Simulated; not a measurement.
# Sr2F2Zn2Sb2, a composed functional: a self-consistent calculation at fixed positions

Program: an electronic-structure code (development build), plane waves with its own PAW datasets. The cell is a known structure type with other elements put in, at an estimated volume. It was generated, and needn't be a real material.

## Input

Lengths are in Å, energies in eV and positions fractional. Keys for the starting density, mixing and convergence are left out.

```yaml
crystal:
  lattice:
    - [4.382801, 0.0, 0.0]
    - [0.0, 4.382801, 0.0]
    - [0.0, 0.0, 9.656519]
  atoms:
    - { symbol: Sr, position: [0.75, 0.75, 0.35079] }
    - { symbol: Sr, position: [0.25, 0.25, 0.64921] }
    - { symbol: F, position: [0.25, 0.75, 0.5] }
    - { symbol: F, position: [0.75, 0.25, 0.5] }
    - { symbol: Zn, position: [0.25, 0.75, 0.0] }
    - { symbol: Zn, position: [0.75, 0.25, 0.0] }
    - { symbol: Sb, position: [0.25, 0.25, 0.16604] }
    - { symbol: Sb, position: [0.75, 0.75, 0.83396] }
kpoints:
  mp_grid: { grid: [3, 3, 1], shift: [0, 0, 0] }
magnetization:
  spin_polarized: false
scf:
  occupations: { method: fermi_dirac, width: 0.0247 }
hamiltonian:
  pseudopotentials: { kind: paw }
  xc:
    exchange: pbe
    correlation: pbe
    exx: { coeff: 0.124, omega: 0.149 }
basis:
  ecutwfc: 420
```

## Result

The hybrid ran on the mesh above. Its free energy and density were then corrected to a 4×4×2 mesh, by adding the change that a PBE run showed between the two meshes.

- Free energy: -28327.5999 eV per cell, -3540.9500 eV per atom (its zero depends on the PAW datasets)
- Valence electrons: 88
- k-points at the start of the run: 3
- Spin: not polarised

Electrons near each atom are the smooth valence density's integral over a sphere (radii in Å: Sr 1.40, F 0.96, Zn 1.40, Sb 1.40). The spheres may overlap, only waves up to 11 Å⁻¹ are summed, and the values aren't ionic charges.

| Atom | Electrons |
|---|---|
| Sr 1 | 7.93 |
| Sr 2 | 7.93 |
| F 3 | 6.71 |
| F 4 | 6.71 |
| Zn 5 | 11.23 |
| Zn 6 | 11.23 |
| Sb 7 | 13.25 |
| Sb 8 | 13.25 |

Long-wave Fourier components of the smooth valence density, as its integral over the cell times exp(-iG·r), in electrons:

| h k l | d, Å | Re | Im |
|---|---|---|---|
| 0 0 1 | 9.656 | 12.8 | 0.00 |
| 0 0 2 | 4.828 | 17.4 | 0.00 |
| 0 1 1 | 3.991 | -9.16 | 0.00 |
| 0 1 -1 | 3.991 | 9.16 | 0.00 |
| 1 0 1 | 3.991 | -9.16 | 0.00 |
| 1 0 -1 | 3.991 | 9.16 | 0.00 |
| 0 1 2 | 3.245 | -26.1 | 0.00 |
| 0 1 -2 | 3.245 | 26.1 | 0.00 |
| 1 0 2 | 3.245 | -26.1 | 0.00 |
| 1 0 -2 | 3.245 | 26.1 | 0.00 |
| 0 0 3 | 3.219 | -3.42 | 0.00 |
| 1 1 0 | 3.099 | 0.61 | 0.00 |
| 1 -1 0 | 3.099 | -0.61 | 0.00 |
| 1 1 1 | 2.951 | 2.25 | 0.00 |

This state isn't known to be the ground state.
